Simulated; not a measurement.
# Cs2CaTeO6, r2SCANh: a self-consistent calculation at fixed positions

Program: an electronic-structure code (development build), plane waves with its own PAW datasets. The cell is a known structure type with other elements put in, then strained and with its atoms displaced. It was generated, and needn't be a real material.

## Input

Lengths are in Å, energies in eV and positions fractional. Keys for the starting density, mixing and convergence are left out.

```yaml
crystal:
  lattice:
    - [0.005816, 4.25766, 4.25734]
    - [4.297743, 0.010785, 4.252372]
    - [4.32896, 4.283908, -0.020431]
  atoms:
    - { symbol: Cs, position: [0.247536, 0.246657, 0.25057] }
    - { symbol: Cs, position: [0.743458, 0.745657, 0.768978] }
    - { symbol: Ca, position: [0.996455, 0.012093, 0.005977] }
    - { symbol: Te, position: [0.520057, 0.505286, 0.491968] }
    - { symbol: O, position: [0.729342, 0.268633, 0.273749] }
    - { symbol: O, position: [0.275552, 0.729255, 0.248961] }
    - { symbol: O, position: [0.286466, 0.726188, 0.723516] }
    - { symbol: O, position: [0.741394, 0.249539, 0.733319] }
    - { symbol: O, position: [0.269786, 0.281242, 0.71318] }
    - { symbol: O, position: [0.734355, 0.736282, 0.268683] }
kpoints:
  mp_grid: { grid: [2, 2, 2], shift: [0, 0, 0] }
magnetization:
  spin_polarized: false
scf:
  occupations: { method: fermi_dirac }
hamiltonian:
  pseudopotentials: { kind: paw }
  xc: r2scanh
basis:
  ecutwfc: 500
```

## Result

The hybrid ran on the mesh above. Its free energy and density were then corrected to a 4×4×4 mesh, by adding the change that an r2SCAN run showed between the two meshes.

- Free energy: -23597.1260 eV per cell, -2359.7126 eV per atom (its zero depends on the PAW datasets)
- Valence electrons: 80
- k-points at the start of the run: 8
- Spin: not polarised

Electrons near each atom are the smooth valence density's integral over a sphere (radii in Å: Cs 1.40, Ca 1.40, Te 1.40, O 0.95). The spheres may overlap, only waves up to 11 Å⁻¹ are summed, and the values aren't ionic charges.

| Atom | Electrons |
|---|---|
| Cs 1 | 6.76 |
| Cs 2 | 6.76 |
| Ca 3 | 8.63 |
| Te 4 | 14.87 |
| O 5 | 5.66 |
| O 6 | 5.59 |
| O 7 | 5.64 |
| O 8 | 5.66 |
| O 9 | 5.59 |
| O 10 | 5.71 |

Long-wave Fourier components of the smooth valence density, as its integral over the cell times exp(-iG·r), in electrons:

| h k l | d, Å | Re | Im |
|---|---|---|---|
| 0 0 1 | 4.972 | -8.22 | -1.13 |
| 1 1 1 | 4.941 | -8.25 | 0.65 |
| 1 0 0 | 4.932 | -9.11 | 1.94 |
| 0 1 0 | 4.924 | -8.45 | -0.15 |
| 0 1 1 | 4.310 | 19.3 | 0.82 |
| 1 0 1 | 4.265 | 19.0 | -0.64 |
| 1 1 0 | 4.265 | 19.2 | -2.24 |
| 1 1 2 | 3.045 | 12.3 | -2.27 |
| 1 0 -1 | 3.041 | 12.6 | -0.62 |
| 1 2 1 | 3.023 | 12.0 | -0.28 |
| 0 1 -1 | 3.021 | 12.3 | 0.46 |
| 1 -1 0 | 3.019 | 12.4 | 1.74 |
| 2 1 1 | 3.010 | 11.8 | -3.01 |
| 0 1 2 | 2.606 | -2.00 | -1.28 |

This state isn't known to be the ground state.
